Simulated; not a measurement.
# NbH2, r2SCAN: a self-consistent calculation at fixed positions

Program: an electronic-structure code (development build), plane waves with its own PAW datasets. The cell is disordered. It was generated, and needn't be a real material.

## Input

Lengths are in Å, energies in eV and positions fractional. Keys for the starting density, mixing and convergence are left out.

```yaml
crystal:
  lattice:
    - [2.326739, -0.166336, 0.188536]
    - [-0.023844, 3.166194, -0.001976]
    - [-0.132968, -0.603098, 3.44522]
  atoms:
    - { symbol: Nb, position: [0.505997, 0.990117, 0.636596] }
    - { symbol: H, position: [0.978766, 0.474855, 0.447377] }
    - { symbol: H, position: [0.861086, 0.351119, 0.127893] }
kpoints:
  mp_grid: { grid: [8, 6, 5], shift: [0.5, 0.5, 0.0] }
magnetization:
  spin_polarized: false
scf:
  occupations: { method: fermi_dirac, width: 0.0565 }
  lower_state_search: "off"
hamiltonian:
  pseudopotentials: { kind: paw }
  xc: r2scan
basis:
  ecutwfc: 500
```

## Result

- Free energy: -4593.2411 eV per cell, -1531.0804 eV per atom (its zero depends on the PAW datasets)
- Energy extrapolated to zero smearing: -4593.2351 eV per cell
- Valence electrons: 15
- k-points at the start of the run: 120
- Spin: not polarised

Electrons near each atom are the smooth valence density's integral over a sphere (radii in Å: Nb 1.40, H 0.66). The spheres may overlap, only waves up to 11 Å⁻¹ are summed, and the values aren't ionic charges.

| Atom | Electrons |
|---|---|
| Nb 1 | 11.88 |
| H 2 | 0.73 |
| H 3 | 0.63 |

Long-wave Fourier components of the smooth valence density, as its integral over the cell times exp(-iG·r), in electrons:

| h k l | d, Å | Re | Im |
|---|---|---|---|
| 0 0 1 | 3.445 | -5.32 | 5.24 |
| 0 1 0 | 3.111 | 6.11 | -0.22 |
| 0 1 -1 | 2.532 | -2.74 | -5.12 |
| 1 0 0 | 2.331 | -3.75 | 0.71 |
| 0 1 1 | 2.136 | -3.07 | 3.20 |
| 1 0 1 | 1.968 | 2.20 | -2.82 |
| 1 -1 0 | 1.932 | -4.13 | 0.33 |
| 1 0 -1 | 1.895 | 1.78 | 2.84 |
| 1 1 0 | 1.805 | -3.11 | -0.47 |
| 1 -1 1 | 1.795 | 1.75 | -1.98 |
| 0 0 2 | 1.722 | -0.07 | -2.96 |
| 1 1 -1 | 1.645 | 2.02 | 1.67 |
| 0 1 -2 | 1.628 | -0.56 | 2.38 |
| 1 -1 -1 | 1.593 | 1.62 | 1.21 |

This state isn't known to be the ground state.
